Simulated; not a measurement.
# As6Al4Sr6, a composed functional: a self-consistent calculation at fixed positions

Program: an electronic-structure code (development build), plane waves with its own PAW datasets. The cell is a known structure type with other elements put in, at an estimated volume. It was generated, and needn't be a real material.

## Input

Lengths are in Å, energies in eV and positions fractional. Keys for the starting density, mixing and convergence are left out.

```yaml
crystal:
  lattice:
    - [10.273365, 0.0, 0.0]
    - [0.0, 5.86504, 0.0]
    - [-2.582987, 0.0, 6.90852]
  atoms:
    - { symbol: As, position: [0.5312, 0.25, 0.1887] }
    - { symbol: As, position: [0.4688, 0.75, 0.8113] }
    - { symbol: As, position: [0.1811, 0.25, 0.7465] }
    - { symbol: As, position: [0.8189, 0.75, 0.2535] }
    - { symbol: As, position: [0.7448, 0.25, 0.842] }
    - { symbol: As, position: [0.2552, 0.75, 0.158] }
    - { symbol: Al, position: [0.6574, 0.9998, 0.0263] }
    - { symbol: Al, position: [0.3426, 0.4998, 0.9737] }
    - { symbol: Al, position: [0.3426, 0.0002, 0.9737] }
    - { symbol: Al, position: [0.6574, 0.5002, 0.0263] }
    - { symbol: Sr, position: [0.4216, 0.25, 0.5548] }
    - { symbol: Sr, position: [0.5784, 0.75, 0.4452] }
    - { symbol: Sr, position: [0.852, 0.25, 0.4787] }
    - { symbol: Sr, position: [0.148, 0.75, 0.5213] }
    - { symbol: Sr, position: [0.0727, 0.25, 0.1338] }
    - { symbol: Sr, position: [0.9273, 0.75, 0.8662] }
kpoints:
  mp_grid: { grid: [2, 3, 3], shift: [0.5, 0.0, 0.0] }
magnetization:
  spin_polarized: false
scf:
  occupations: { method: cold, width: 0.171 }
  lower_state_search: "off"
hamiltonian:
  pseudopotentials: { kind: paw }
  xc: { exchange: rpbe, correlation: none }
basis:
  ecutwfc: 420
```

## Result

- Free energy: -52017.4261 eV per cell, -3251.0891 eV per atom (its zero depends on the PAW datasets)
- Energy extrapolated to zero smearing: -52017.4282 eV per cell
- Valence electrons: 162
- k-points at the start of the run: 6
- Spin: not polarised

Electrons near each atom are the smooth valence density's integral over a sphere (radii in Å: As 1.40, Al 1.40, Sr 1.40). The spheres may overlap, only waves up to 11 Å⁻¹ are summed, and the values aren't ionic charges.

| Atom | Electrons |
|---|---|
| As 1 | 14.36 |
| As 2 | 14.36 |
| As 3 | 14.24 |
| As 4 | 14.24 |
| As 5 | 14.27 |
| As 6 | 14.27 |
| Al 7 | 2.37 |
| Al 8 | 2.37 |
| Al 9 | 2.37 |
| Al 10 | 2.37 |
| Sr 11 | 8.06 |
| Sr 12 | 8.06 |
| Sr 13 | 8.06 |
| Sr 14 | 8.06 |
| Sr 15 | 8.03 |
| Sr 16 | 8.03 |

Long-wave Fourier components of the smooth valence density, as its integral over the cell times exp(-iG·r), in electrons:

| h k l | d, Å | Re | Im |
|---|---|---|---|
| 1 0 0 | 9.623 | -11.5 | 0.00 |
| 0 0 1 | 6.909 | 12.6 | 0.00 |
| 1 0 -1 | 6.865 | -9.04 | 0.00 |
| 1 1 0 | 5.008 | 5.77 | 0.00 |
| 1 -1 0 | 5.008 | -5.77 | 0.00 |
| 1 0 1 | 4.863 | 4.44 | 0.00 |
| 2 0 -1 | 4.818 | -5.37 | 0.00 |
| 2 0 0 | 4.811 | -8.93 | 0.00 |
| 0 1 1 | 4.471 | 15.6 | 0.00 |
| 0 1 -1 | 4.471 | -15.6 | 0.00 |
| 1 1 -1 | 4.459 | -11.1 | 0.00 |
| 1 -1 -1 | 4.459 | 11.1 | 0.00 |
| 1 1 1 | 3.744 | 25.2 | 0.00 |
| 1 -1 1 | 3.744 | -25.2 | 0.00 |

This state isn't known to be the ground state.
